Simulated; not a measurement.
# Mn3As, a composed functional: a self-consistent calculation at fixed positions

Program: an electronic-structure code (development build), plane waves with its own PAW datasets. The cell is a known structure type with other elements put in, at an estimated volume. It was generated, and needn't be a real material.

## Input

Lengths are in Å, energies in eV and positions fractional. Keys for the starting density, mixing and convergence are left out.

```yaml
crystal:
  lattice:
    - [3.904199, 0.0, 0.0]
    - [0.0, 3.904199, 0.0]
    - [0.0, 0.0, 3.904199]
  atoms:
    - { symbol: Mn, position: [0.0, 0.5, 0.5] }
    - { symbol: Mn, position: [0.5, 0.0, 0.5] }
    - { symbol: Mn, position: [0.5, 0.5, 0.0] }
    - { symbol: As, position: [0.0, 0.0, 0.0] }
kpoints:
  mp_grid: { grid: [5, 5, 5], shift: [0.0, 0.0, 0.0] }
magnetization:
  spin_polarized: false
scf:
  occupations: { method: fermi_dirac }
  lower_state_search: "off"
hamiltonian:
  pseudopotentials: { kind: paw }
  xc: { exchange: r2scan, correlation: pbesol }
basis:
  ecutwfc: 500
```

## Result

- Free energy: -16589.2041 eV per cell, -4147.3010 eV per atom (its zero depends on the PAW datasets)
- Energy extrapolated to zero smearing: -16589.0268 eV per cell
- Valence electrons: 60
- k-points at the start of the run: 10
- Spin: not polarised

Electrons near each atom are the smooth valence density's integral over a sphere (radii in Å: Mn 1.40, As 1.40). The spheres may overlap, only waves up to 11 Å⁻¹ are summed, and the values aren't ionic charges.

| Atom | Electrons |
|---|---|
| Mn 1 | 14.35 |
| Mn 2 | 14.35 |
| Mn 3 | 14.35 |
| As 4 | 14.18 |

Long-wave Fourier components of the smooth valence density, as its integral over the cell times exp(-iG·r), in electrons:

| h k l | d, Å | Re | Im |
|---|---|---|---|
| 0 0 1 | 3.904 | -0.39 | 0.00 |
| 0 1 0 | 3.904 | -0.39 | 0.00 |
| 1 0 0 | 3.904 | -0.39 | 0.00 |
| 0 1 1 | 2.761 | -0.30 | 0.00 |
| 0 1 -1 | 2.761 | -0.30 | 0.00 |
| 1 0 1 | 2.761 | -0.30 | 0.00 |
| 1 0 -1 | 2.761 | -0.30 | 0.00 |
| 1 1 0 | 2.761 | -0.30 | 0.00 |
| 1 -1 0 | 2.761 | -0.30 | 0.00 |
| 1 1 1 | 2.254 | 33.1 | 0.00 |
| 1 1 -1 | 2.254 | 33.1 | 0.00 |
| 1 -1 1 | 2.254 | 33.1 | 0.00 |
| 1 -1 -1 | 2.254 | 33.1 | 0.00 |
| 0 0 2 | 1.952 | 28.8 | 0.00 |

This state isn't known to be the ground state.
